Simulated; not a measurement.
# Gd2O2, r2SCAN: a self-consistent calculation at fixed positions

Program: an electronic-structure code (development build), plane waves with its own PAW datasets. The cell is a crystal's, with a point defect. It was generated, and needn't be a real material.

## Input

Lengths are in Å, energies in eV and positions fractional. Keys for the starting density, mixing and convergence are left out.

```yaml
crystal:
  lattice:
    - [3.711249, 0.081702, -0.089752]
    - [-1.784868, 3.291385, 0.120028]
    - [-0.155265, 0.150119, 6.490937]
  atoms:
    - { symbol: Gd, position: [0.338344, 0.659981, 0.276782] }
    - { symbol: Gd, position: [0.667148, 0.328668, 0.73093] }
    - { symbol: O, position: [0.331074, 0.645543, 0.630065] }
    - { symbol: O, position: [0.672761, 0.329568, 0.356455] }
kpoints:
  mp_grid: { grid: [5, 5, 3], shift: [0.5, 0.0, 0.0] }
magnetization:
  spin_polarized: false
scf:
  occupations: { method: fermi_dirac }
  lower_state_search: standard
hamiltonian:
  pseudopotentials: { kind: paw }
  xc: r2scan
basis:
  ecutwfc: 500
```

## Result

- Free energy: -19820.3521 eV per cell, -4955.0880 eV per atom (its zero depends on the PAW datasets)
- Energy extrapolated to zero smearing: -19820.2283 eV per cell
- Valence electrons: 48
- k-points at the start of the run: 38
- Spin: not polarised

Electrons near each atom are the smooth valence density's integral over a sphere (radii in Å: Gd 1.40, O 0.95). The spheres may overlap, only waves up to 11 Å⁻¹ are summed, and the values aren't ionic charges.

| Atom | Electrons |
|---|---|
| Gd 1 | 16.03 |
| Gd 2 | 15.97 |
| O 3 | 5.76 |
| O 4 | 5.75 |

Long-wave Fourier components of the smooth valence density, as its integral over the cell times exp(-iG·r), in electrons:

| h k l | d, Å | Re | Im |
|---|---|---|---|
| 0 0 1 | 6.480 | -12.0 | -0.22 |
| 0 1 0 | 3.327 | -16.9 | -0.84 |
| 1 0 0 | 3.301 | -16.3 | 0.26 |
| 0 0 2 | 3.240 | -23.0 | 0.93 |
| 1 -1 0 | 3.177 | -15.2 | 0.97 |
| 0 1 1 | 3.018 | 17.2 | -0.07 |
| 1 0 -1 | 2.966 | 16.2 | 0.29 |
| 1 -1 -1 | 2.929 | -7.71 | -0.69 |
| 1 0 1 | 2.917 | -7.19 | 0.92 |
| 0 1 -1 | 2.905 | -7.16 | -0.63 |
| 1 -1 1 | 2.782 | 15.4 | -1.29 |
| 0 1 2 | 2.378 | 10.9 | 1.09 |
| 1 -1 -2 | 2.346 | 5.94 | 0.99 |
| 1 0 -2 | 2.337 | 11.1 | -0.56 |

This state isn't known to be the ground state.
